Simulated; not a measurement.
# Pt2P4Ho2, a composed functional: a self-consistent calculation at fixed positions

Program: an electronic-structure code (development build), plane waves with its own PAW datasets. The cell is a known structure type with other elements put in, at an estimated volume. It was generated, and needn't be a real material.

## Input

Lengths are in Å, energies in eV and positions fractional. Keys for the starting density, mixing and convergence are left out.

```yaml
crystal:
  lattice:
    - [2.699974, 2.716359, 0.0]
    - [2.699974, -2.716359, 0.0]
    - [0.0, 0.0, -9.877205]
  atoms:
    - { symbol: Pt, position: [0.25, 0.25, 0.5] }
    - { symbol: Pt, position: [0.75, 0.75, 0.5] }
    - { symbol: P, position: [0.25, 0.25, 0.0] }
    - { symbol: P, position: [0.75, 0.75, 0.0] }
    - { symbol: Ho, position: [0.25, 0.75, 0.765] }
    - { symbol: Ho, position: [0.75, 0.25, 0.235] }
    - { symbol: P, position: [0.25, 0.75, 0.3403] }
    - { symbol: P, position: [0.75, 0.25, 0.6597] }
kpoints:
  mp_grid: { grid: [5, 5, 2], shift: [0.5, 0.5, 0.0] }
magnetization:
  spin_polarized: false
scf:
  occupations: { method: fermi_dirac, width: 0.1264 }
  lower_state_search: "off"
hamiltonian:
  pseudopotentials: { kind: paw }
  xc: { exchange: { rpw86: 0.89, rpbe: 0.11 }, correlation: pbesol }
basis:
  ecutwfc: 420
```

## Result

- Free energy: -51086.3625 eV per cell, -6385.7953 eV per atom (its zero depends on the PAW datasets)
- Energy extrapolated to zero smearing: -51085.5037 eV per cell
- Valence electrons: 98
- k-points at the start of the run: 18
- Spin: not polarised

Electrons near each atom are the smooth valence density's integral over a sphere (radii in Å: Pt 1.40, P 1.39, Ho 1.40). The spheres may overlap, only waves up to 11 Å⁻¹ are summed, and the values aren't ionic charges.

| Atom | Electrons |
|---|---|
| Pt 1 | 17.30 |
| Pt 2 | 17.30 |
| P 3 | 4.35 |
| P 4 | 4.35 |
| Ho 5 | 19.02 |
| Ho 6 | 19.02 |
| P 7 | 4.89 |
| P 8 | 4.89 |

Long-wave Fourier components of the smooth valence density, as its integral over the cell times exp(-iG·r), in electrons:

| h k l | d, Å | Re | Im |
|---|---|---|---|
| 0 0 1 | 9.877 | -26.1 | 0.00 |
| 0 0 2 | 4.939 | -0.77 | 0.00 |
| 1 0 1 | 3.571 | 25.9 | 0.00 |
| 1 0 -1 | 3.571 | -25.9 | 0.00 |
| 0 1 1 | 3.571 | -25.9 | 0.00 |
| 0 1 -1 | 3.571 | 25.9 | 0.00 |
| 0 0 3 | 3.292 | -23.0 | 0.00 |
| 0 1 2 | 3.026 | -8.34 | 0.00 |
| 0 1 -2 | 3.026 | 8.34 | 0.00 |
| 1 0 2 | 3.026 | 8.34 | 0.00 |
| 1 0 -2 | 3.026 | -8.34 | 0.00 |
| 1 -1 0 | 2.716 | -5.55 | 0.00 |
| 1 1 0 | 2.700 | 5.55 | 0.00 |
| 1 -1 1 | 2.619 | -17.2 | 0.00 |

This state isn't known to be the ground state.
